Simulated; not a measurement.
# Co2O4, PBE: a self-consistent calculation at fixed positions

Program: an electronic-structure code (development build), plane waves with its own PAW datasets. The cell is strained, with displaced atoms. It was generated, and needn't be a real material.

## Input

Lengths are in Å, energies in eV and positions fractional. Keys for the starting density, mixing and convergence are left out.

```yaml
crystal:
  lattice:
    - [2.432014, 4.119796, -0.004721]
    - [2.342563, -1.322223, -0.023261]
    - [-0.802243, -1.409706, -10.663421]
  atoms:
    - { symbol: Co, position: [0.02119, 0.966066, 0.999254] }
    - { symbol: Co, position: [0.496743, 0.521461, 0.001503] }
    - { symbol: O, position: [0.350871, 0.016387, 0.098344] }
    - { symbol: O, position: [0.875244, 0.545771, 0.101688] }
    - { symbol: O, position: [0.13613, 0.507354, 0.912069] }
    - { symbol: O, position: [0.636761, 0.990393, 0.921645] }
kpoints:
  mp_grid: { grid: [4, 7, 2], shift: [0.0, 0.0, 0.0] }
magnetization:
  spin_polarized: false
scf:
  occupations: { method: fermi_dirac }
  lower_state_search: "off"
hamiltonian:
  pseudopotentials: { kind: paw }
  xc: pbe
basis:
  ecutwfc: 420
```

## Result

- Free energy: -12516.4725 eV per cell, -2086.0787 eV per atom (its zero depends on the PAW datasets)
- Energy extrapolated to zero smearing: -12516.3616 eV per cell
- Valence electrons: 58
- k-points at the start of the run: 30
- Spin: not polarised

Electrons near each atom are the smooth valence density's integral over a sphere (radii in Å: Co 1.39, O 0.95). The spheres may overlap, only waves up to 11 Å⁻¹ are summed, and the values aren't ionic charges.

| Atom | Electrons |
|---|---|
| Co 1 | 18.91 |
| Co 2 | 18.61 |
| O 3 | 5.66 |
| O 4 | 5.57 |
| O 5 | 5.76 |
| O 6 | 5.73 |

Long-wave Fourier components of the smooth valence density, as the integral over the cell of the density times exp(-iG·r), in electrons:

| h k l | d, Å | Re | Im |
|---|---|---|---|
| 0 0 1 | 10.664 | 52.4 | -1.16 |
| 0 0 2 | 5.332 | 38.8 | -1.10 |
| 1 0 0 | 4.729 | 0.50 | -2.76 |
| 1 0 -1 | 4.585 | 0.27 | -2.53 |
| 1 0 1 | 4.102 | 0.18 | -2.51 |
| 1 0 -2 | 3.834 | -0.21 | -2.01 |
| 0 0 3 | 3.555 | 23.8 | 0.28 |
| 1 0 2 | 3.301 | -0.58 | -1.89 |
| 1 0 -3 | 3.071 | -0.48 | -1.49 |
| 0 1 0 | 2.689 | -0.03 | 5.24 |
| 0 0 4 | 2.666 | 12.9 | 2.01 |
| 1 0 3 | 2.657 | -1.32 | -1.18 |
| 0 1 1 | 2.615 | 0.35 | 4.87 |
| 0 1 -1 | 2.601 | -0.12 | 5.01 |

This state isn't known to be the ground state. Spin polarisation was switched off, and a magnetic state may lie much lower.
